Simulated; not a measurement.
# Nb8, a composed functional: a self-consistent calculation at fixed positions

Program: an electronic-structure code (development build), plane waves with its own PAW datasets. The cell is strained, with displaced atoms. It was generated, and needn't be a real material.

## Input

Lengths are in Å, energies in eV and positions fractional. Keys for the starting density, mixing and convergence are left out.

```yaml
crystal:
  lattice:
    - [-1.64325, 1.577986, 4.905653]
    - [3.48847, -3.268573, 3.375292]
    - [4.986815, 1.489383, -1.586661]
  atoms:
    - { symbol: Nb, position: [0.997074, 0.992473, 0.003044] }
    - { symbol: Nb, position: [0.010953, 0.492164, 0.00639] }
    - { symbol: Nb, position: [0.502313, 0.49883, 0.507075] }
    - { symbol: Nb, position: [0.500654, 0.259584, 0.998718] }
    - { symbol: Nb, position: [0.482083, 0.013926, 0.483573] }
    - { symbol: Nb, position: [0.486204, 0.745968, 0.995246] }
    - { symbol: Nb, position: [0.994562, 0.75579, 0.490666] }
    - { symbol: Nb, position: [0.011398, 0.246615, 0.504601] }
kpoints:
  mp_grid: { grid: [4, 4, 4], shift: [0.5, 0.0, 0.5] }
magnetization:
  spin_polarized: false
scf:
  occupations: { method: fermi_dirac, width: 0.0132 }
  lower_state_search: "off"
hamiltonian:
  pseudopotentials: { kind: paw }
  xc: { exchange: r2scan, correlation: pbesol }
basis:
  ecutwfc: 500
```

## Result

- Free energy: -36564.6035 eV per cell, -4570.5754 eV per atom (its zero depends on the PAW datasets)
- Energy extrapolated to zero smearing: -36564.6006 eV per cell
- Valence electrons: 104
- k-points at the start of the run: 32
- Spin: not polarised

Electrons near each atom are the smooth valence density's integral over a sphere (radii in Å: Nb 1.40). The spheres may overlap, only waves up to 11 Å⁻¹ are summed, and the values aren't ionic charges.

| Atom | Electrons |
|---|---|
| Nb 1 | 11.57 |
| Nb 2 | 11.54 |
| Nb 3 | 11.55 |
| Nb 4 | 11.59 |
| Nb 5 | 11.56 |
| Nb 6 | 11.52 |
| Nb 7 | 11.55 |
| Nb 8 | 11.56 |

Long-wave Fourier components of the smooth valence density, as its integral over the cell times exp(-iG·r), in electrons:

| h k l | d, Å | Re | Im |
|---|---|---|---|
| 0 1 0 | 5.386 | -0.33 | -1.01 |
| 1 0 -1 | 4.638 | 0.01 | 0.69 |
| 1 0 0 | 4.529 | 0.05 | -2.60 |
| 0 0 1 | 4.511 | 0.07 | -1.06 |
| 0 1 1 | 4.283 | -0.73 | -0.32 |
| 1 1 0 | 4.213 | 1.19 | 0.56 |
| 1 -1 -1 | 3.563 | -0.49 | 1.18 |
| 1 1 -1 | 3.468 | 0.88 | -0.39 |
| 1 -1 0 | 3.013 | 1.28 | -0.93 |
| 0 1 -1 | 2.979 | -1.29 | 1.52 |
| 1 1 1 | 2.797 | 2.06 | 1.86 |
| 0 2 1 | 2.786 | 0.05 | 1.66 |
| 1 2 0 | 2.744 | -0.12 | 1.74 |
| 0 2 0 | 2.693 | -0.08 | 0.79 |

This state isn't known to be the ground state.
